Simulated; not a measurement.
# CrSmO3, LDA +U with spin-orbit coupling: a self-consistent calculation at fixed positions

Program: an electronic-structure code (development build), plane waves with its own PAW datasets. The cell is a known structure type with other elements put in, at an estimated volume. It was generated, and needn't be a real material.

## Input

Lengths are in Å, energies in eV and positions fractional. Keys for the starting density, mixing and convergence are left out.

```yaml
crystal:
  lattice:
    - [3.765868, 0.0, 0.0]
    - [0.0, 3.765868, 0.0]
    - [0.0, 0.0, 3.765868]
  atoms:
    - { symbol: Cr, position: [0.5, 0.5, 0.5], spin: 3, spin_axis: [-0.6482, 0.76119, 0.02047] }
    - { symbol: Sm, position: [0.0, 0.0, 0.0], spin: 5, spin_axis: [-0.6482, 0.76119, 0.02047] }
    - { symbol: O, position: [0.5, 0.5, 0.0] }
    - { symbol: O, position: [0.0, 0.5, 0.5] }
    - { symbol: O, position: [0.5, 0.0, 0.5] }
kpoints:
  mp_grid: { grid: [5, 5, 5], shift: [0.5, 0.5, 0.5] }
magnetization:
  noncollinear: true
  spin_orbit: true
scf:
  occupations: { method: fermi_dirac }
hamiltonian:
  pseudopotentials: { kind: paw_fr }
  xc: lda
  hubbard:
    projectors: all-electron-ortho-atomic
    sites:
      - { species: Cr, l: d, u_eff: 6.6 }
      - { species: Sm, l: f, u_eff: 3.92 }
basis:
  ecutwfc: 420
```

## Result

- Free energy: -13045.8646 eV per cell, -2609.1729 eV per atom (its zero depends on the PAW datasets)
- Energy extrapolated to zero smearing: -13045.8484 eV per cell
- Valence electrons: 48
- k-points at the start of the run: 63
- Spin: spinor wavefunctions
- Total spin moment of the cell: about (-4.6, 4.6, 4.6) μB

Electrons near each atom are the smooth valence density's integral over a sphere (radii in Å: Cr 1.40, Sm 1.40, O 0.95). The spheres may overlap, only waves up to 11 Å⁻¹ are summed, and the values aren't ionic charges. The spin moments are the program's own, under a smooth weight round each atom that overlaps its neighbours', so an atom can show some of a neighbour's spin and they needn't add up to the total.

| Atom | Electrons | Spin moment (x, y, z), μB |
|---|---|---|
| Cr 1 | 15.13 | -1.45, 1.46, 1.47 |
| Sm 2 | 13.53 | -2.85, 2.78, 2.80 |
| O 3 | 5.78 | -0.19, 0.19, 0.20 |
| O 4 | 5.78 | -0.20, 0.20, 0.20 |
| O 5 | 5.78 | -0.19, 0.19, 0.19 |

Eigenvalues of the Hubbard occupation matrices (spin and orbital together):

- Cr 1 3d: 0.10 0.10 0.10 0.25 0.25 0.32 0.32 0.97 0.98 0.98
- Sm 2 4f: 0.01 0.01 0.01 0.01 0.01 0.02 0.02 0.07 0.14 0.99 1.00 1.00 1.00 1.00

Long-wave Fourier components of the smooth valence density, as its integral over the cell times exp(-iG·r), in electrons:

| h k l | d, Å | Re | Im |
|---|---|---|---|
| 0 0 1 | 3.766 | -5.17 | 0.00 |
| 0 1 0 | 3.766 | -5.17 | 0.00 |
| 1 0 0 | 3.766 | -5.17 | 0.00 |
| 0 1 1 | 2.663 | 12.0 | 0.00 |
| 0 1 -1 | 2.663 | 12.0 | 0.00 |
| 1 0 1 | 2.663 | 12.0 | 0.00 |
| 1 0 -1 | 2.663 | 12.0 | 0.00 |
| 1 1 0 | 2.663 | 12.0 | 0.00 |
| 1 -1 0 | 2.663 | 12.0 | 0.00 |
| 1 1 1 | 2.174 | 8.79 | 0.00 |
| 1 1 -1 | 2.174 | 8.78 | 0.00 |
| 1 -1 1 | 2.174 | 8.78 | 0.00 |
| 1 -1 -1 | 2.174 | 8.75 | 0.00 |
| 0 0 2 | 1.883 | 19.0 | 0.00 |

This state isn't known to be the ground state. An open f shell has many self-consistent states, and a run often ends in a higher one.
